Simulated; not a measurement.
# LuI3, a composed functional: a self-consistent calculation at fixed positions

Program: an electronic-structure code (development build), plane waves with its own PAW datasets. The system is an isolated atom, molecule or cluster in a periodic box.

## Input

Lengths are in Å, energies in eV and positions fractional. Keys for the starting density, mixing and convergence are left out.

```yaml
crystal:
  lattice:
    - [14.802009, 0.0, 0.0]
    - [0.0, 14.940539, 0.0]
    - [0.0, 0.0, 13.499338]
  atoms:
    - { symbol: Lu, position: [0.517497774, 0.54342399, 0.467259395] }
    - { symbol: I, position: [0.66173794, 0.627928316, 0.629096025] }
    - { symbol: I, position: [0.33826206, 0.664874341, 0.387574707] }
    - { symbol: I, position: [0.544075813, 0.335125659, 0.370903975] }
kpoints:
  mp_grid: { grid: [1, 1, 1], shift: [0, 0, 0] }
magnetization:
  spin_polarized: false
scf:
  occupations: { method: fermi_dirac }
hamiltonian:
  pseudopotentials: { kind: paw }
  xc:
    exchange: pbe
    correlation: pbe
    exx: { coeff: 0.249, omega: 0.172 }
basis:
  ecutwfc: 420
```

## Result

- Free energy: -37285.9081 eV per cell, -9321.4770 eV per atom (its zero depends on the PAW datasets)
- Valence electrons: 76
- k-points at the start of the run: 1
- Spin: not polarised

Electrons near each atom are the smooth valence density's integral over a sphere (radii in Å: Lu 1.40, I 1.40). The spheres may overlap, only waves up to 11 Å⁻¹ are summed, and the values aren't ionic charges.

| Atom | Electrons |
|---|---|
| Lu 1 | 22.34 |
| I 2 | 15.02 |
| I 3 | 15.01 |
| I 4 | 15.01 |

Long-wave Fourier components of the smooth valence density, as its integral over the cell times exp(-iG·r), in electrons:

| h k l | d, Å | Re | Im |
|---|---|---|---|
| 0 1 0 | 14.941 | -51.7 | 18.5 |
| 1 0 0 | 14.802 | -57.5 | 7.18 |
| 0 0 1 | 13.499 | -58.9 | -15.7 |
| 1 1 0 | 10.515 | 45.9 | -13.7 |
| 1 -1 0 | 10.515 | 35.6 | -0.94 |
| 0 1 1 | 10.016 | 33.4 | -7.37 |
| 0 1 -1 | 10.016 | 50.1 | -23.1 |
| 1 0 1 | 9.974 | 30.5 | 10.8 |
| 1 0 -1 | 9.974 | 61.2 | -20.0 |
| 1 1 1 | 8.296 | -20.8 | -14.1 |
| 1 1 -1 | 8.296 | -55.2 | 37.5 |
| 1 -1 1 | 8.296 | -28.7 | 6.93 |
| 1 -1 -1 | 8.296 | -31.1 | -9.84 |
| 0 2 0 | 7.470 | 3.73 | -27.1 |

This state isn't known to be the ground state.
